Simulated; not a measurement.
# Na6P3, revPBE: a self-consistent calculation at fixed positions

Program: an electronic-structure code (development build), plane waves with its own PAW datasets. The cell is a known structure type with other elements put in, then strained and with its atoms displaced. It was generated, and needn't be a real material.

## Input

Lengths are in Å, energies in eV and positions fractional. Keys for the starting density, mixing and convergence are left out.

```yaml
crystal:
  lattice:
    - [3.546882, 6.19156, 0.075495]
    - [-3.786137, 6.329694, 0.140926]
    - [-0.038533, 0.073586, 4.255593]
  atoms:
    - { symbol: Na, position: [0.581976, 0.405974, 0.525449] }
    - { symbol: Na, position: [0.384047, 0.007247, 0.521272] }
    - { symbol: Na, position: [0.994343, 0.569277, 0.498262] }
    - { symbol: P, position: [0.338718, 0.292353, 0.000461] }
    - { symbol: P, position: [0.659835, 0.662636, 0.979437] }
    - { symbol: Na, position: [0.23106, 0.743084, 0.010815] }
    - { symbol: Na, position: [0.763776, 0.997129, 0.03214] }
    - { symbol: Na, position: [0.992171, 0.270321, 0.964742] }
    - { symbol: P, position: [0.998528, 0.017534, 0.497013] }
kpoints:
  mp_grid: { grid: [3, 3, 4], shift: [0.0, 0.5, 0.5] }
magnetization:
  spin_polarized: false
scf:
  occupations: { method: fermi_dirac }
  lower_state_search: "off"
hamiltonian:
  pseudopotentials: { kind: paw }
  xc: revpbe
basis:
  ecutwfc: 420
```

## Result

- Free energy: -11204.6954 eV per cell, -1244.9662 eV per atom (its zero depends on the PAW datasets)
- Energy extrapolated to zero smearing: -11204.5251 eV per cell
- Valence electrons: 69
- k-points at the start of the run: 18
- Spin: not polarised

Electrons near each atom are the smooth valence density's integral over a sphere (radii in Å: Na 1.40, P 1.39). The spheres may overlap, only waves up to 11 Å⁻¹ are summed, and the values aren't ionic charges.

| Atom | Electrons |
|---|---|
| Na 1 | 8.28 |
| Na 2 | 8.34 |
| Na 3 | 8.27 |
| P 4 | 4.24 |
| P 5 | 4.20 |
| Na 6 | 8.36 |
| Na 7 | 8.42 |
| Na 8 | 8.50 |
| P 9 | 4.35 |

Long-wave Fourier components of the smooth valence density, as its integral over the cell times exp(-iG·r), in electrons:

| h k l | d, Å | Re | Im |
|---|---|---|---|
| 0 1 0 | 6.429 | 1.70 | -2.24 |
| 1 1 0 | 6.255 | 1.79 | -1.16 |
| 1 0 0 | 6.222 | 4.55 | -0.68 |
| 0 0 1 | 4.253 | 2.94 | 2.10 |
| 1 2 0 | 3.684 | -7.09 | 2.53 |
| 1 -1 0 | 3.664 | -8.17 | -1.45 |
| 0 1 1 | 3.601 | 8.90 | -0.21 |
| 1 1 1 | 3.574 | 10.5 | 1.77 |
| 2 1 0 | 3.567 | -9.74 | 0.27 |
| 1 0 1 | 3.515 | 8.14 | 0.55 |
| 1 0 -1 | 3.507 | 6.81 | 1.75 |
| 0 1 -1 | 3.495 | 4.10 | 3.25 |
| 1 1 -1 | 3.463 | 2.89 | 2.59 |
| 0 2 0 | 3.215 | 6.56 | 0.63 |

This state isn't known to be the ground state.
